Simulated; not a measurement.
# Y2Ge2Al2, r2SCAN: a self-consistent calculation at fixed positions

Program: an electronic-structure code (development build), plane waves with its own PAW datasets. The cell is a known structure type with other elements put in, then strained and with its atoms displaced. It was generated, and needn't be a real material.

## Input

Lengths are in Å, energies in eV and positions fractional. Keys for the starting density, mixing and convergence are left out.

```yaml
crystal:
  lattice:
    - [4.076115, 0.023226, 0.018471]
    - [2.008119, -5.304816, 0.04408]
    - [-0.026395, 0.03863, -5.699999]
  atoms:
    - { symbol: "Y", position: [0.287248, 0.396484, 0.770858] }
    - { symbol: "Y", position: [0.69241, 0.602774, 0.248264] }
    - { symbol: Ge, position: [0.569841, 0.791105, 0.723467] }
    - { symbol: Ge, position: [0.330286, 0.188576, 0.231875] }
    - { symbol: Al, position: [0.019652, 0.000736, 0.011844] }
    - { symbol: Al, position: [0.04824, 0.981146, 0.494942] }
kpoints:
  mp_grid: { grid: [5, 4, 3], shift: [0.5, 0.5, 0.0] }
magnetization:
  spin_polarized: false
scf:
  occupations: { method: fermi_dirac }
  lower_state_search: "off"
hamiltonian:
  pseudopotentials: { kind: paw }
  xc: r2scan
basis:
  ecutwfc: 500
```

## Result

- Free energy: -17409.3209 eV per cell, -2901.5535 eV per atom (its zero depends on the PAW datasets)
- Energy extrapolated to zero smearing: -17409.2894 eV per cell
- Valence electrons: 56
- k-points at the start of the run: 30
- Spin: not polarised

Electrons near each atom are the smooth valence density's integral over a sphere (radii in Å: Y 1.40, Ge 1.40, Al 1.40). The spheres may overlap, only waves up to 11 Å⁻¹ are summed, and the values aren't ionic charges.

| Atom | Electrons |
|---|---|
| Y 1 | 8.86 |
| Y 2 | 8.90 |
| Ge 3 | 13.20 |
| Ge 4 | 13.31 |
| Al 5 | 2.19 |
| Al 6 | 2.18 |

Long-wave Fourier components of the smooth valence density, as its integral over the cell times exp(-iG·r), in electrons:

| h k l | d, Å | Re | Im |
|---|---|---|---|
| 0 0 1 | 5.699 | 0.57 | -0.39 |
| 0 1 0 | 5.316 | -1.94 | 0.68 |
| 0 1 -1 | 3.914 | 11.8 | -2.18 |
| 0 1 1 | 3.862 | -13.3 | -4.99 |
| 1 0 0 | 3.820 | -17.0 | -5.71 |
| 1 1 0 | 3.791 | -20.4 | -7.81 |
| 1 0 -1 | 3.179 | 3.30 | 1.27 |
| 1 1 -1 | 3.176 | 1.16 | -0.77 |
| 1 0 1 | 3.168 | -1.72 | -5.81 |
| 1 1 1 | 3.137 | -1.80 | 4.90 |
| 0 0 2 | 2.850 | -27.0 | -4.13 |
| 1 -1 0 | 2.690 | 15.2 | 2.19 |
| 1 2 0 | 2.659 | 10.7 | 1.81 |
| 0 2 0 | 2.658 | -11.6 | -1.81 |

This state isn't known to be the ground state.
